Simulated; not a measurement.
# SnCoS4Cu2, r2SCAN: a self-consistent calculation at fixed positions

Program: an electronic-structure code (development build), plane waves with its own PAW datasets. The cell is strained, with displaced atoms. It was generated, and needn't be a real material.

## Input

Lengths are in Å, energies in eV and positions fractional. Keys for the starting density, mixing and convergence are left out.

```yaml
crystal:
  lattice:
    - [-0.029376, 5.208414, -0.000516]
    - [5.32511, -0.029376, -0.011591]
    - [2.659455, 2.590035, -5.399204]
  atoms:
    - { symbol: Sn, position: [0.503859, 0.491662, 0.970047], spin: 0.6 }
    - { symbol: Co, position: [0.008933, 0.001667, 0.991357], spin: -1.13 }
    - { symbol: S, position: [0.373164, 0.355344, 0.746592], spin: 0.6 }
    - { symbol: S, position: [0.607944, 0.084918, 0.315345], spin: 0.6 }
    - { symbol: S, position: [0.871001, 0.911458, 0.698854], spin: 0.6 }
    - { symbol: S, position: [0.119174, 0.611394, 0.26561], spin: 0.6 }
    - { symbol: Cu, position: [0.804503, 0.246103, 0.476886], spin: 1.89 }
    - { symbol: Cu, position: [0.233306, 0.737913, 0.51738], spin: 1.89 }
kpoints:
  mp_grid: { grid: [4, 4, 4], shift: [0.5, 0.5, 0.0] }
magnetization:
  spin_polarized: true
scf:
  occupations: { method: fermi_dirac }
hamiltonian:
  pseudopotentials: { kind: paw }
  xc: r2scan
basis:
  ecutwfc: 500
```

## Result

- Free energy: -28057.5973 eV per cell, -3507.1997 eV per atom (its zero depends on the PAW datasets)
- Valence electrons: 93
- Spin: collinear
- Total spin moment of the cell: about -3.0 μB

Electrons near each atom are the smooth valence density's integral over a sphere (radii in Å: Sn 1.40, Co 1.39, S 1.32, Cu 1.40). The spheres may overlap, only waves up to 11 Å⁻¹ are summed, and the values aren't ionic charges. The spin moments are the program's own, from other spheres that don't overlap.

| Atom | Electrons | Spin moment, μB |
|---|---|---|
| Sn 1 | 12.45 | 0.00 |
| Co 2 | 16.33 | -2.28 |
| S 3 | 5.69 | -0.05 |
| S 4 | 5.51 | -0.06 |
| S 5 | 5.85 | -0.04 |
| S 6 | 5.60 | -0.05 |
| Cu 7 | 19.56 | -0.06 |
| Cu 8 | 18.92 | -0.07 |

Long-wave Fourier components of the smooth valence density, as the integral over the cell of the density times exp(-iG·r), in electrons:

| h k l | d, Å | Re | Im |
|---|---|---|---|
| 0 0 1 | 5.393 | -11.9 | 2.44 |
| 0 1 1 | 4.783 | 0.56 | -1.50 |
| 0 1 0 | 4.766 | 4.58 | -1.29 |
| 1 0 1 | 4.691 | 0.75 | -3.38 |
| 1 0 0 | 4.690 | 11.1 | -1.66 |
| 1 -1 0 | 3.744 | -7.60 | 5.06 |
| 1 1 1 | 3.703 | -8.47 | 2.37 |
| 1 -1 -1 | 3.080 | 48.3 | -19.6 |
| 1 -1 1 | 3.071 | 50.5 | 6.72 |
| 1 1 2 | 3.057 | 49.7 | -7.62 |
| 1 1 0 | 3.048 | 48.0 | 8.04 |
| 0 1 2 | 2.986 | 13.4 | -1.35 |
| 0 1 -1 | 2.974 | 6.35 | -0.08 |
| 1 0 2 | 2.959 | 4.18 | -3.24 |

This state isn't known to be the ground state.
